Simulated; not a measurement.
# HoLi2, PBEsol: a self-consistent calculation at fixed positions

Program: an electronic-structure code (development build), plane waves with its own PAW datasets. The cell is a known structure type with other elements put in, then strained and with its atoms displaced. It was generated, and needn't be a real material.

## Input

Lengths are in Å, energies in eV and positions fractional. Keys for the starting density, mixing and convergence are left out.

```yaml
crystal:
  lattice:
    - [2.252543, 3.916044, 0.034516]
    - [-2.283059, 3.933662, 0.02589]
    - [0.005484, 0.02217, 2.882737]
  atoms:
    - { symbol: Ho, position: [0.939952, 0.028279, 0.039815] }
    - { symbol: Li, position: [0.339246, 0.317446, 0.494977] }
    - { symbol: Li, position: [0.64276, 0.670479, 0.466246] }
kpoints:
  mp_grid: { grid: [5, 5, 6], shift: [0.5, 0.0, 0.0] }
magnetization:
  spin_polarized: false
scf:
  occupations: { method: methfessel_paxton, width: 0.059 }
  lower_state_search: "off"
hamiltonian:
  pseudopotentials: { kind: paw }
  xc: pbesol
basis:
  ecutwfc: 420
```

## Result

- Free energy: -11610.1890 eV per cell, -3870.0630 eV per atom (its zero depends on the PAW datasets)
- Energy extrapolated to zero smearing: -11610.1857 eV per cell
- Valence electrons: 27
- k-points at the start of the run: 76
- Spin: not polarised

Electrons near each atom are the smooth valence density's integral over a sphere (radii in Å: Ho 1.40, Li 1.40). The spheres may overlap, only waves up to 11 Å⁻¹ are summed, and the values aren't ionic charges.

| Atom | Electrons |
|---|---|
| Ho 1 | 19.18 |
| Li 2 | 2.94 |
| Li 3 | 2.92 |

Long-wave Fourier components of the smooth valence density, as its integral over the cell times exp(-iG·r), in electrons:

| h k l | d, Å | Re | Im |
|---|---|---|---|
| 0 1 0 | 3.940 | 13.7 | -2.89 |
| 1 1 0 | 3.924 | 13.5 | 2.95 |
| 1 0 0 | 3.914 | 12.2 | 5.69 |
| 0 0 1 | 2.882 | 9.13 | -3.65 |
| 1 1 1 | 2.340 | 12.3 | -0.31 |
| 1 0 1 | 2.333 | 13.0 | 1.74 |
| 0 1 1 | 2.331 | 11.7 | -4.34 |
| 0 1 -1 | 2.322 | 12.2 | 0.72 |
| 1 0 -1 | 2.309 | 10.5 | 6.35 |
| 1 1 -1 | 2.306 | 11.6 | 4.73 |
| 1 2 0 | 2.274 | 14.0 | 0.64 |
| 1 -1 0 | 2.268 | 12.3 | 5.80 |
| 2 1 0 | 2.259 | 12.1 | 6.38 |
| 0 2 0 | 1.970 | 6.96 | -3.37 |

This state isn't known to be the ground state.
